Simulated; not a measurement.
# Si8C8, PBE: a self-consistent calculation at fixed positions

Program: an electronic-structure code (development build), plane waves with its own PAW datasets. The cell is disordered. It was generated, and needn't be a real material.

## Input

Lengths are in Å, energies in eV and positions fractional. Keys for the starting density, mixing and convergence are left out.

```yaml
crystal:
  lattice:
    - [5.50301, 0.623884, 0.43995]
    - [0.057024, 7.100507, -0.755774]
    - [-0.32242, 0.588451, 5.438949]
  atoms:
    - { symbol: Si, position: [0.27907, 0.244893, 0.386298] }
    - { symbol: Si, position: [0.52528, 0.742592, 0.000178] }
    - { symbol: Si, position: [0.327156, 0.92041, 0.621182] }
    - { symbol: Si, position: [0.811712, 0.834052, 0.432793] }
    - { symbol: Si, position: [0.720043, 0.192489, 0.559293] }
    - { symbol: Si, position: [0.896767, 0.931922, 0.900022] }
    - { symbol: Si, position: [0.999006, 0.513193, 0.623208] }
    - { symbol: Si, position: [0.305192, 0.434783, 0.975865] }
    - { symbol: C, position: [0.298, 0.614304, 0.344837] }
    - { symbol: C, position: [0.178613, 0.891663, 0.220582] }
    - { symbol: C, position: [0.364859, 0.083249, 0.006126] }
    - { symbol: C, position: [0.08648, 0.200621, 0.774257] }
    - { symbol: C, position: [0.933131, 0.629399, 0.094565] }
    - { symbol: C, position: [0.570537, 0.587704, 0.611833] }
    - { symbol: C, position: [0.677391, 0.23253, 0.992251] }
    - { symbol: C, position: [0.650295, 0.468698, 0.234563] }
kpoints:
  mp_grid: { grid: [3, 3, 4], shift: [0.5, 0.0, 0.0] }
magnetization:
  spin_polarized: false
scf:
  occupations: { method: fermi_dirac }
  lower_state_search: "off"
hamiltonian:
  pseudopotentials: { kind: paw }
  xc: pbe
basis:
  ecutwfc: 420
```

## Result

- Free energy: -7059.1689 eV per cell, -441.1981 eV per atom (its zero depends on the PAW datasets)
- Energy extrapolated to zero smearing: -7059.0552 eV per cell
- Valence electrons: 64
- k-points at the start of the run: 19
- Spin: not polarised

Electrons near each atom are the smooth valence density's integral over a sphere (radii in Å: Si 1.40, C 1.06). The spheres may overlap, only waves up to 11 Å⁻¹ are summed, and the values aren't ionic charges.

| Atom | Electrons |
|---|---|
| Si 1 | 3.10 |
| Si 2 | 3.18 |
| Si 3 | 3.09 |
| Si 4 | 3.11 |
| Si 5 | 3.00 |
| Si 6 | 3.11 |
| Si 7 | 3.07 |
| Si 8 | 3.13 |
| C 9 | 3.28 |
| C 10 | 3.32 |
| C 11 | 3.28 |
| C 12 | 3.38 |
| C 13 | 3.28 |
| C 14 | 3.26 |
| C 15 | 3.24 |
| C 16 | 3.23 |

Long-wave Fourier components of the smooth valence density, as its integral over the cell times exp(-iG·r), in electrons:

| h k l | d, Å | Re | Im |
|---|---|---|---|
| 0 1 0 | 7.096 | -2.11 | 1.20 |
| 1 0 0 | 5.518 | -2.20 | -2.24 |
| 0 0 1 | 5.477 | 3.17 | -1.90 |
| 1 1 0 | 4.612 | 2.28 | -2.34 |
| 0 1 -1 | 4.341 | -2.18 | -5.54 |
| 0 1 1 | 4.331 | 7.60 | 0.95 |
| 1 -1 0 | 4.139 | 2.13 | -4.51 |
| 1 0 1 | 3.952 | -1.81 | 1.98 |
| 1 0 -1 | 3.826 | 1.75 | -1.22 |
| 1 1 1 | 3.573 | 1.13 | -1.41 |
| 0 2 0 | 3.548 | 0.44 | -5.07 |
| 1 1 -1 | 3.484 | -4.93 | 4.46 |
| 1 -1 1 | 3.344 | -7.56 | -2.53 |
| 1 -1 -1 | 3.262 | 3.98 | -5.88 |

This state isn't known to be the ground state.
